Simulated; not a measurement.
# N4C4Na4S4, PBEsol: a self-consistent calculation at fixed positions

Program: an electronic-structure code (development build), plane waves with its own PAW datasets. The cell is strained, with displaced atoms. It was generated, and needn't be a real material.

## Input

Lengths are in Å, energies in eV and positions fractional. Keys for the starting density, mixing and convergence are left out.

```yaml
crystal:
  lattice:
    - [4.179018, 0.022406, -0.030647]
    - [0.031102, 5.793507, -0.015865]
    - [-0.100836, -0.037605, 13.846318]
  atoms:
    - { symbol: "N", position: [0.259051, 0.707308, 0.064342] }
    - { symbol: "N", position: [0.256218, 0.795895, 0.568927] }
    - { symbol: "N", position: [0.772942, 0.302336, 0.933043] }
    - { symbol: "N", position: [0.751739, 0.208148, 0.435732] }
    - { symbol: C, position: [0.23525, 0.900331, 0.114616] }
    - { symbol: C, position: [0.242162, 0.632799, 0.616345] }
    - { symbol: C, position: [0.74891, 0.108369, 0.878749] }
    - { symbol: C, position: [0.74324, 0.377005, 0.380011] }
    - { symbol: Na, position: [0.249171, 0.939942, 0.390846] }
    - { symbol: Na, position: [0.248709, 0.550151, 0.894338] }
    - { symbol: Na, position: [0.759698, 0.07175, 0.607737] }
    - { symbol: Na, position: [0.755732, 0.447805, 0.106678] }
    - { symbol: S, position: [0.279248, 0.130741, 0.179046] }
    - { symbol: S, position: [0.245768, 0.378187, 0.676408] }
    - { symbol: S, position: [0.756861, 0.886422, 0.812342] }
    - { symbol: S, position: [0.755003, 0.633838, 0.316309] }
kpoints:
  mp_grid: { grid: [4, 3, 2], shift: [0.0, 0.5, 0.5] }
magnetization:
  spin_polarized: false
scf:
  occupations: { method: fermi_dirac }
  lower_state_search: "off"
hamiltonian:
  pseudopotentials: { kind: paw }
  xc: pbesol
basis:
  ecutwfc: 420
```

## Result

- Free energy: -11946.5812 eV per cell, -746.6613 eV per atom (its zero depends on the PAW datasets)
- Energy extrapolated to zero smearing: -11946.5812 eV per cell
- Valence electrons: 96
- k-points at the start of the run: 12
- Spin: not polarised

Electrons near each atom are the smooth valence density's integral over a sphere (radii in Å: N 1.02, C 1.06, Na 1.40, S 1.32). The spheres may overlap, only waves up to 11 Å⁻¹ are summed, and the values aren't ionic charges.

| Atom | Electrons |
|---|---|
| N 1 | 4.97 |
| N 2 | 5.34 |
| N 3 | 4.91 |
| N 4 | 5.11 |
| C 5 | 4.37 |
| C 6 | 4.81 |
| C 7 | 4.34 |
| C 8 | 4.41 |
| Na 9 | 8.19 |
| Na 10 | 8.20 |
| Na 11 | 8.21 |
| Na 12 | 8.20 |
| S 13 | 5.68 |
| S 14 | 5.54 |
| S 15 | 5.74 |
| S 16 | 5.46 |

Long-wave Fourier components of the smooth valence density, as its integral over the cell times exp(-iG·r), in electrons:

| h k l | d, Å | Re | Im |
|---|---|---|---|
| 0 0 1 | 13.845 | 0.00 | 0.18 |
| 0 0 2 | 6.923 | 7.81 | -0.73 |
| 0 1 0 | 5.793 | 0.08 | -0.76 |
| 0 1 -1 | 5.354 | -15.6 | -0.04 |
| 0 1 1 | 5.334 | -14.4 | 0.19 |
| 0 0 3 | 4.615 | 0.93 | 0.18 |
| 0 1 -2 | 4.455 | -1.22 | -0.36 |
| 0 1 2 | 4.431 | -0.48 | -0.26 |
| 1 0 0 | 4.178 | 1.02 | -0.03 |
| 1 0 -1 | 4.016 | 0.25 | -1.27 |
| 1 0 1 | 3.984 | 0.04 | 0.94 |
| 0 1 -3 | 3.619 | -4.47 | 2.30 |
| 1 0 -2 | 3.601 | 4.59 | -1.04 |
| 0 1 3 | 3.600 | -3.03 | -0.14 |

This state isn't known to be the ground state.
